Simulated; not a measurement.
# H2BaGa2, PBE: a self-consistent calculation at fixed positions

Program: an electronic-structure code (development build), plane waves with its own PAW datasets. The cell is a slab in vacuum. It was generated, and needn't be a real material.

## Input

Lengths are in Å, energies in eV and positions fractional. Keys for the starting density, mixing and convergence are left out.

```yaml
crystal:
  lattice:
    - [5.102496, 0.0, 0.0]
    - [-0.164156, -4.594876, 0.0]
    - [0.0, 0.0, 14.12762]
  atoms:
    - { symbol: H, position: [0.106544, 0.46417, 0.041991] }
    - { symbol: H, position: [0.840094, 0.960705, 0.155234] }
    - { symbol: Ba, position: [0.986619, 0.437304, 0.243752] }
    - { symbol: Ga, position: [0.464421, 0.380617, 0.036423] }
    - { symbol: Ga, position: [0.467563, 0.943445, 0.146307] }
kpoints:
  mp_grid: { grid: [4, 4, 1], shift: [0.5, 0.0, 0.0] }
magnetization:
  spin_polarized: false
scf:
  occupations: { method: fermi_dirac }
  lower_state_search: "off"
hamiltonian:
  pseudopotentials: { kind: paw }
  xc: pbe
basis:
  ecutwfc: 420
```

## Result

- Free energy: -13546.2159 eV per cell, -2709.2432 eV per atom (its zero depends on the PAW datasets)
- Energy extrapolated to zero smearing: -13546.1746 eV per cell
- Valence electrons: 38
- k-points at the start of the run: 8
- Spin: not polarised

Electrons near each atom are the smooth valence density's integral over a sphere (radii in Å: H 0.66, Ba 1.40, Ga 1.40). The spheres may overlap, only waves up to 11 Å⁻¹ are summed, and the values aren't ionic charges.

| Atom | Electrons |
|---|---|
| H 1 | 0.59 |
| H 2 | 0.61 |
| Ba 3 | 7.31 |
| Ga 4 | 11.74 |
| Ga 5 | 11.82 |

Long-wave Fourier components of the smooth valence density, as its integral over the cell times exp(-iG·r), in electrons:

| h k l | d, Å | Re | Im |
|---|---|---|---|
| 0 0 1 | 14.128 | 22.2 | -23.4 |
| 0 0 2 | 7.064 | 0.19 | -19.1 |
| 1 0 0 | 5.099 | -14.3 | -4.01 |
| 1 0 1 | 4.796 | -17.0 | 0.68 |
| 1 0 -1 | 4.796 | -14.2 | -8.24 |
| 0 0 3 | 4.709 | -2.78 | -5.73 |
| 0 1 0 | 4.595 | -3.07 | -5.82 |
| 0 1 1 | 4.370 | -2.81 | -6.53 |
| 0 1 -1 | 4.370 | -1.35 | -3.44 |
| 1 0 2 | 4.135 | -13.8 | 10.5 |
| 1 0 -2 | 4.135 | -8.51 | -15.8 |
| 0 1 2 | 3.852 | -5.44 | -11.4 |
| 0 1 -2 | 3.852 | -5.93 | 0.35 |
| 0 0 4 | 3.532 | 1.91 | -2.22 |

This state isn't known to be the ground state.
